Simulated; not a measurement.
# Sr2CuO6Mo, a composed functional +U: a self-consistent calculation at fixed positions

Program: an electronic-structure code (development build), plane waves with its own PAW datasets. The cell is a slab in vacuum. It was generated, and needn't be a real material.

## Input

Lengths are in Å, energies in eV and positions fractional. Keys for the starting density, mixing and convergence are left out.

```yaml
crystal:
  lattice:
    - [5.439791, 0.0, 0.0]
    - [2.842425, -5.042063, 0.0]
    - [0.0, 0.0, 20.53851153]
  atoms:
    - { symbol: Sr, position: [0.636698, 0.613341, 0.4666846] }
    - { symbol: Sr, position: [0.998377, 0.915319, 0.57923265] }
    - { symbol: Cu, position: [0.968488, 0.954322, 0.41385667], spin: 1.0 }
    - { symbol: O, position: [0.16742, 0.572635, 0.47363061] }
    - { symbol: O, position: [0.470486, 0.958249, 0.57452649] }
    - { symbol: Mo, position: [0.320931, 0.257, 0.52229446], spin: 2.0 }
    - { symbol: O, position: [0.096731, 0.132396, 0.47918646] }
    - { symbol: O, position: [0.016134, 0.439483, 0.58614333] }
    - { symbol: O, position: [0.539434, 0.391205, 0.56916178] }
    - { symbol: O, position: [0.616692, 0.087008, 0.46142028] }
kpoints:
  mp_grid: { grid: [4, 4, 1], shift: [0.5, 0.0, 0.0] }
magnetization:
  spin_polarized: true
scf:
  occupations: { method: fermi_dirac }
hamiltonian:
  pseudopotentials: { kind: paw }
  xc: { exchange: r2scan, correlation: pbesol }
  hubbard:
    projectors: all-electron-ortho-atomic
    sites:
      - { species: Cu, l: d, u_eff: 1.98 }
      - { species: Mo, l: d, u_eff: 2.78 }
efield:
  axis: 3
  dipole_correction: true
  amplitude: -0.037
basis:
  ecutwfc: 500
```

## Result

- Free energy: -22153.1187 eV per cell, -2215.3119 eV per atom (its zero depends on the PAW datasets)
- Energy extrapolated to zero smearing: -22153.0803 eV per cell
- Valence electrons: 89
- k-points at the start of the run: 8
- Spin: collinear
- Total spin moment of the cell: about -1.0 μB

Electrons near each atom are the smooth valence density's integral over a sphere (radii in Å: Sr 1.40, Cu 1.40, O 0.95, Mo 1.40). The spheres may overlap, only waves up to 11 Å⁻¹ are summed, and the values aren't ionic charges. The spin moments are the program's own, from other spheres that don't overlap.

| Atom | Electrons | Spin moment, μB |
|---|---|---|
| Sr 1 | 7.96 | 0.00 |
| Sr 2 | 7.95 | 0.00 |
| Cu 3 | 18.48 | -0.08 |
| O 4 | 5.76 | -0.01 |
| O 5 | 5.74 | -0.04 |
| Mo 6 | 13.82 | 0.07 |
| O 7 | 5.77 | -0.06 |
| O 8 | 5.55 | -0.52 |
| O 9 | 5.63 | -0.28 |
| O 10 | 5.77 | -0.04 |

Long-wave Fourier components of the smooth valence density, as its integral over the cell times exp(-iG·r), in electrons:

| h k l | d, Å | Re | Im |
|---|---|---|---|
| 0 0 1 | 20.538 | -81.5 | 0.02 |
| 0 0 2 | 10.269 | 61.3 | 0.35 |
| 0 0 3 | 6.846 | -34.4 | -1.28 |
| 0 0 4 | 5.135 | 8.17 | 2.68 |
| 0 1 0 | 5.042 | 16.0 | -6.43 |
| 0 1 1 | 4.897 | -9.24 | -0.54 |
| 0 1 -1 | 4.897 | -17.7 | 14.3 |
| 1 1 0 | 4.836 | 5.02 | 13.2 |
| 1 0 0 | 4.739 | 12.1 | -5.26 |
| 1 1 1 | 4.707 | -0.45 | -20.5 |
| 1 1 -1 | 4.707 | -5.97 | -3.09 |
| 1 0 1 | 4.617 | -5.67 | -1.33 |
| 1 0 -1 | 4.617 | -13.2 | 12.6 |
| 0 1 2 | 4.526 | -0.74 | 4.40 |

This state isn't known to be the ground state.
